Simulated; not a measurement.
# Au3In3La3, r2SCAN: a self-consistent calculation at fixed positions

Program: an electronic-structure code (development build), plane waves with its own PAW datasets. The cell is strained, with displaced atoms. It was generated, and needn't be a real material.

## Input

Lengths are in Å, energies in eV and positions fractional. Keys for the starting density, mixing and convergence are left out.

```yaml
crystal:
  lattice:
    - [7.727414, 0.001461, -0.002524]
    - [-3.862442, 6.688018, 0.000623]
    - [-0.00141, -0.000412, 4.312867]
  atoms:
    - { symbol: Au, position: [0.001743, 0.001825, 0.498367] }
    - { symbol: In, position: [0.250068, 0.011202, 0.006493] }
    - { symbol: In, position: [0.7629, 0.765922, 0.007621] }
    - { symbol: In, position: [0.997988, 0.256063, 0.993693] }
    - { symbol: Au, position: [0.321354, 0.659426, 0.989633] }
    - { symbol: Au, position: [0.672119, 0.351687, 0.017799] }
    - { symbol: La, position: [0.585456, 0.005691, 0.482915] }
    - { symbol: La, position: [0.416588, 0.413319, 0.491323] }
    - { symbol: La, position: [0.96797, 0.567532, 0.505049] }
kpoints:
  mp_grid: { grid: [3, 3, 4], shift: [0.0, 0.0, 0.5] }
magnetization:
  spin_polarized: false
scf:
  occupations: { method: fermi_dirac, width: 0.0163 }
  lower_state_search: "off"
hamiltonian:
  pseudopotentials: { kind: paw }
  xc: r2scan
basis:
  ecutwfc: 500
```

## Result

- Free energy: -75127.5209 eV per cell, -8347.5023 eV per atom (its zero depends on the PAW datasets)
- Energy extrapolated to zero smearing: -75127.5207 eV per cell
- Valence electrons: 129
- k-points at the start of the run: 18
- Spin: not polarised

Electrons near each atom are the smooth valence density's integral over a sphere (radii in Å: Au 1.40, In 1.40, La 1.40). The spheres may overlap, only waves up to 11 Å⁻¹ are summed, and the values aren't ionic charges.

| Atom | Electrons |
|---|---|
| Au 1 | 17.97 |
| In 2 | 11.53 |
| In 3 | 11.55 |
| In 4 | 11.55 |
| Au 5 | 17.92 |
| Au 6 | 18.03 |
| La 7 | 8.18 |
| La 8 | 8.20 |
| La 9 | 8.23 |

Long-wave Fourier components of the smooth valence density, as its integral over the cell times exp(-iG·r), in electrons:

| h k l | d, Å | Re | Im |
|---|---|---|---|
| 1 0 0 | 6.692 | 7.58 | 1.41 |
| 1 -1 0 | 6.690 | 6.50 | -1.75 |
| 0 1 0 | 6.689 | 3.16 | -1.59 |
| 0 0 1 | 4.313 | 24.9 | -2.17 |
| 2 -1 0 | 3.864 | 27.0 | 7.83 |
| 1 1 0 | 3.863 | 24.5 | -8.07 |
| 1 -2 0 | 3.862 | 28.2 | -5.76 |
| 1 0 -1 | 3.626 | -14.8 | -2.60 |
| 1 -1 -1 | 3.626 | -11.5 | 0.55 |
| 0 1 -1 | 3.625 | -14.1 | 1.46 |
| 0 1 1 | 3.624 | -17.1 | 0.26 |
| 1 0 1 | 3.624 | -10.2 | 0.23 |
| 1 -1 1 | 3.624 | -16.5 | -0.13 |
| 2 0 0 | 3.346 | -1.70 | 2.46 |

This state isn't known to be the ground state.
